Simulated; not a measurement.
# Ni2Te4, PBEsol: a self-consistent calculation at fixed positions

Program: an electronic-structure code (development build), plane waves with its own PAW datasets. The cell is a known structure type with other elements put in, at an estimated volume. It was generated, and needn't be a real material.

## Input

Lengths are in Å, energies in eV and positions fractional. Keys for the starting density, mixing and convergence are left out.

```yaml
crystal:
  lattice:
    - [5.24166, 0.0, 0.0]
    - [0.0, 6.343979, 0.0]
    - [0.0, 0.0, 3.974013]
  atoms:
    - { symbol: Ni, position: [0.0, 0.0, 0.0] }
    - { symbol: Ni, position: [0.5, 0.5, 0.5] }
    - { symbol: Te, position: [0.2181, 0.3676, 0.0] }
    - { symbol: Te, position: [0.7819, 0.6324, 0.0] }
    - { symbol: Te, position: [0.7181, 0.1324, 0.5] }
    - { symbol: Te, position: [0.2819, 0.8676, 0.5] }
kpoints:
  mp_grid: { grid: [4, 3, 5], shift: [0.5, 0.0, 0.0] }
magnetization:
  spin_polarized: false
scf:
  occupations: { method: cold, width: 0.0867 }
  lower_state_search: "off"
hamiltonian:
  pseudopotentials: { kind: paw }
  xc: pbesol
basis:
  ecutwfc: 420
```

## Result

- Free energy: -39217.1136 eV per cell, -6536.1856 eV per atom (its zero depends on the PAW datasets)
- Energy extrapolated to zero smearing: -39217.1138 eV per cell
- Valence electrons: 100
- k-points at the start of the run: 12
- Spin: not polarised

Electrons near each atom are the smooth valence density's integral over a sphere (radii in Å: Ni 1.38, Te 1.40). The spheres may overlap, only waves up to 11 Å⁻¹ are summed, and the values aren't ionic charges.

| Atom | Electrons |
|---|---|
| Ni 1 | 17.75 |
| Ni 2 | 17.75 |
| Te 3 | 14.14 |
| Te 4 | 14.14 |
| Te 5 | 14.14 |
| Te 6 | 14.14 |

Long-wave Fourier components of the smooth valence density, as the integral over the cell of the density times exp(-iG·r), in electrons:

| h k l | d, Å | Re | Im |
|---|---|---|---|
| 1 1 0 | 4.041 | 24.4 | 0.00 |
| 1 -1 0 | 4.041 | 24.4 | 0.00 |
| 0 1 1 | 3.368 | 1.10 | 0.00 |
| 0 1 -1 | 3.368 | 1.10 | 0.00 |
| 0 2 0 | 3.172 | 24.3 | 0.00 |
| 1 0 1 | 3.167 | 35.7 | 0.00 |
| 1 0 -1 | 3.167 | 35.7 | 0.00 |
| 1 1 1 | 2.833 | -25.7 | 0.00 |
| 1 1 -1 | 2.833 | -25.7 | 0.00 |
| 1 -1 1 | 2.833 | 25.7 | 0.00 |
| 1 -1 -1 | 2.833 | 25.7 | 0.00 |
| 1 2 0 | 2.714 | 33.3 | 0.00 |
| 1 -2 0 | 2.714 | -33.3 | 0.00 |
| 2 0 0 | 2.621 | -5.17 | 0.00 |

This state isn't known to be the ground state. Spin polarisation was switched off, and a magnetic state may lie much lower.
